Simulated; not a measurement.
# CrF3K, LDA +U: a self-consistent calculation at fixed positions

Program: an electronic-structure code (development build), plane waves with its own PAW datasets. The cell is a known structure type with other elements put in, at an estimated volume. It was generated, and needn't be a real material.

## Input

Lengths are in Å, energies in eV and positions fractional. Keys for the starting density, mixing and convergence are left out.

```yaml
crystal:
  lattice:
    - [4.1868122, 0.0, 0.0]
    - [0.0, 4.1868122, 0.0]
    - [0.0, 0.0, 4.1868122]
  atoms:
    - { symbol: Cr, position: [0.0, 0.0, 0.0], spin: 4.0 }
    - { symbol: F, position: [0.5, 0.0, 0.0] }
    - { symbol: F, position: [0.0, 0.5, 0.0] }
    - { symbol: F, position: [0.0, 0.0, 0.5] }
    - { symbol: K, position: [0.5, 0.5, 0.5] }
kpoints:
  mp_grid: { grid: [4, 4, 4], shift: [0.0, 0.0, 0.0] }
magnetization:
  spin_polarized: true
scf:
  occupations: { method: fermi_dirac }
hamiltonian:
  pseudopotentials: { kind: paw }
  xc: lda
  hubbard:
    projectors: all-electron-ortho-atomic
    sites: [{ species: Cr, l: d, u_eff: 2.07 }]
basis:
  ecutwfc: 420
```

## Result

- Free energy: -7203.2491 eV per cell, -1440.6498 eV per atom (its zero depends on the PAW datasets)
- Energy extrapolated to zero smearing: -7203.2239 eV per cell
- Valence electrons: 44
- k-points at the start of the run: 10
- Spin: collinear
- Total spin moment of the cell: about 4.0 μB

Electrons near each atom are the smooth valence density's integral over a sphere (radii in Å: Cr 1.40, F 0.96, K 1.40). The spheres may overlap, only waves up to 11 Å⁻¹ are summed, and the values aren't ionic charges. The spin moments are the program's own, from other spheres that don't overlap.

| Atom | Electrons | Spin moment, μB |
|---|---|---|
| Cr 1 | 13.29 | 3.23 |
| F 2 | 6.69 | 0.02 |
| F 3 | 6.69 | 0.02 |
| F 4 | 6.69 | 0.02 |
| K 5 | 7.80 | 0.00 |

Eigenvalues of the Hubbard occupation matrices (spin up; spin down):

- Cr 1 3d: 0.59 0.59 0.99 0.99 0.99; 0.04 0.04 0.04 0.10 0.10

Long-wave Fourier components of the smooth valence density, as its integral over the cell times exp(-iG·r), in electrons:

| h k l | d, Å | Re | Im |
|---|---|---|---|
| 0 0 1 | 4.187 | 10.9 | 0.00 |
| 0 1 0 | 4.187 | 10.9 | 0.00 |
| 1 0 0 | 4.187 | 10.9 | 0.00 |
| 0 1 1 | 2.961 | 8.80 | 0.00 |
| 0 1 -1 | 2.961 | 8.80 | 0.00 |
| 1 0 1 | 2.961 | 8.80 | 0.00 |
| 1 0 -1 | 2.961 | 8.80 | 0.00 |
| 1 1 0 | 2.961 | 8.80 | 0.00 |
| 1 -1 0 | 2.961 | 8.80 | 0.00 |
| 1 1 1 | 2.417 | -10.2 | 0.00 |
| 1 1 -1 | 2.417 | -10.2 | 0.00 |
| 1 -1 1 | 2.417 | -10.2 | 0.00 |
| 1 -1 -1 | 2.417 | -10.2 | 0.00 |
| 0 0 2 | 2.093 | 22.7 | 0.00 |

This state isn't known to be the ground state.
